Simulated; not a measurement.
# Na2O2Pt, LDA: a self-consistent calculation at fixed positions

Program: an electronic-structure code (development build), plane waves with its own PAW datasets. The cell is a slab in vacuum. It was generated, and needn't be a real material.

## Input

Lengths are in Å, energies in eV and positions fractional. Keys for the starting density, mixing and convergence are left out.

```yaml
crystal:
  lattice:
    - [5.453715, 0.0, 0.0]
    - [1.859401, -4.103636, 0.0]
    - [0.0, 0.0, 20.6827923]
  atoms:
    - { symbol: Na, position: [0.48108, 0.264298, 0.5508699] }
    - { symbol: Na, position: [0.632593, 0.666051, 0.45948135] }
    - { symbol: O, position: [0.459028, 0.813679, 0.543618] }
    - { symbol: O, position: [0.723016, 0.120684, 0.4491301] }
    - { symbol: Pt, position: [0.079338, 0.93418, 0.50547974] }
kpoints:
  mp_grid: { grid: [4, 5, 1], shift: [0.5, 0.5, 0.0] }
magnetization:
  spin_polarized: false
scf:
  occupations: { method: fermi_dirac }
hamiltonian:
  pseudopotentials: { kind: paw }
  xc: lda
basis:
  ecutwfc: 420
efield:
  axis: 3
  dipole_correction: true
```

## Result

- Free energy: -16285.0613 eV per cell, -3257.0123 eV per atom (its zero depends on the PAW datasets)
- Energy extrapolated to zero smearing: -16284.9344 eV per cell
- Valence electrons: 48
- k-points at the start of the run: 10
- Spin: not polarised

Electrons near each atom are the smooth valence density's integral over a sphere (radii in Å: Na 1.40, O 0.95, Pt 1.40). The spheres may overlap, only waves up to 11 Å⁻¹ are summed, and the values aren't ionic charges.

| Atom | Electrons |
|---|---|
| Na 1 | 8.44 |
| Na 2 | 8.65 |
| O 3 | 5.51 |
| O 4 | 5.41 |
| Pt 5 | 16.72 |

Long-wave Fourier components of the smooth valence density, as its integral over the cell times exp(-iG·r), in electrons:

| h k l | d, Å | Re | Im |
|---|---|---|---|
| 0 0 1 | 20.683 | -46.3 | 0.89 |
| 0 0 2 | 10.341 | 41.4 | -1.66 |
| 0 0 3 | 6.894 | -34.1 | 2.24 |
| 0 0 4 | 5.171 | 25.4 | -2.57 |
| 1 0 0 | 4.968 | -6.17 | 1.79 |
| 1 0 1 | 4.830 | 9.44 | -3.25 |
| 1 0 -1 | 4.830 | 1.41 | 0.32 |
| 1 0 2 | 4.478 | -10.8 | 3.80 |
| 1 0 -2 | 4.478 | 4.26 | -2.77 |
| 0 0 5 | 4.137 | -16.3 | 2.62 |
| 0 1 0 | 4.104 | 13.8 | 5.70 |
| 1 1 0 | 4.103 | 13.1 | -1.65 |
| 1 0 3 | 4.030 | 10.3 | -3.38 |
| 1 0 -3 | 4.030 | -10.1 | 5.15 |

This state isn't known to be the ground state.
